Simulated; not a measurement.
# Bi2Cl4Ag2S2, PBE: a self-consistent calculation at fixed positions

Program: an electronic-structure code (development build), plane waves with its own PAW datasets. The cell is a known structure type with other elements put in, then strained and with its atoms displaced. It was generated, and needn't be a real material.

## Input

Lengths are in Å, energies in eV and positions fractional. Keys for the starting density, mixing and convergence are left out.

```yaml
crystal:
  lattice:
    - [3.944055, -0.085047, -0.041392]
    - [2.109015, -6.37792, 0.048546]
    - [0.089657, 0.093113, -8.515671]
  atoms:
    - { symbol: Bi, position: [0.31145, 0.403021, 0.739309] }
    - { symbol: Bi, position: [0.733111, 0.595919, 0.238466] }
    - { symbol: Cl, position: [0.322238, 0.296368, 0.434637] }
    - { symbol: Cl, position: [0.63486, 0.727415, 0.947224] }
    - { symbol: Cl, position: [0.673822, 0.711654, 0.54119] }
    - { symbol: Cl, position: [0.400534, 0.306072, 0.052042] }
    - { symbol: Ag, position: [0.976284, 0.965166, 0.486391] }
    - { symbol: Ag, position: [0.0258, 0.975116, 0.008547] }
    - { symbol: S, position: [0.891803, 0.13802, 0.748501] }
    - { symbol: S, position: [0.032527, 0.865474, 0.246614] }
kpoints:
  mp_grid: { grid: [5, 3, 2], shift: [0.0, 0.0, 0.5] }
magnetization:
  spin_polarized: false
scf:
  occupations: { method: fermi_dirac, width: 0.0599 }
  lower_state_search: "off"
hamiltonian:
  pseudopotentials: { kind: paw }
  xc: pbe
basis:
  ecutwfc: 420
```

## Result

- Free energy: -46099.5307 eV per cell, -4609.9531 eV per atom (its zero depends on the PAW datasets)
- Energy extrapolated to zero smearing: -46099.5304 eV per cell
- Valence electrons: 108
- k-points at the start of the run: 15
- Spin: not polarised

Electrons near each atom are the smooth valence density's integral over a sphere (radii in Å: Bi 1.40, Cl 1.28, Ag 1.40, S 1.32). The spheres may overlap, only waves up to 11 Å⁻¹ are summed, and the values aren't ionic charges.

| Atom | Electrons |
|---|---|
| Bi 1 | 12.72 |
| Bi 2 | 12.71 |
| Cl 3 | 6.22 |
| Cl 4 | 6.30 |
| Cl 5 | 6.30 |
| Cl 6 | 6.23 |
| Ag 7 | 18.39 |
| Ag 8 | 18.34 |
| S 9 | 5.49 |
| S 10 | 5.88 |

Long-wave Fourier components of the smooth valence density, as its integral over the cell times exp(-iG·r), in electrons:

| h k l | d, Å | Re | Im |
|---|---|---|---|
| 0 0 1 | 8.513 | 0.23 | -3.42 |
| 0 1 0 | 6.330 | 13.5 | 6.59 |
| 0 1 -1 | 5.135 | -13.0 | 1.58 |
| 0 1 1 | 5.026 | 13.7 | -1.66 |
| 0 0 2 | 4.256 | 17.3 | -0.96 |
| 1 1 0 | 3.810 | 16.9 | 8.60 |
| 1 0 0 | 3.717 | 19.5 | 2.65 |
| 0 1 -2 | 3.570 | 34.7 | 3.30 |
| 1 1 1 | 3.496 | -6.38 | -4.40 |
| 0 1 2 | 3.496 | 34.0 | 9.06 |
| 1 1 -1 | 3.459 | 12.4 | -6.12 |
| 1 0 1 | 3.441 | 8.09 | -7.11 |
| 1 0 -1 | 3.373 | -12.1 | 1.87 |
| 0 2 0 | 3.165 | 16.3 | 11.4 |

This state isn't known to be the ground state.
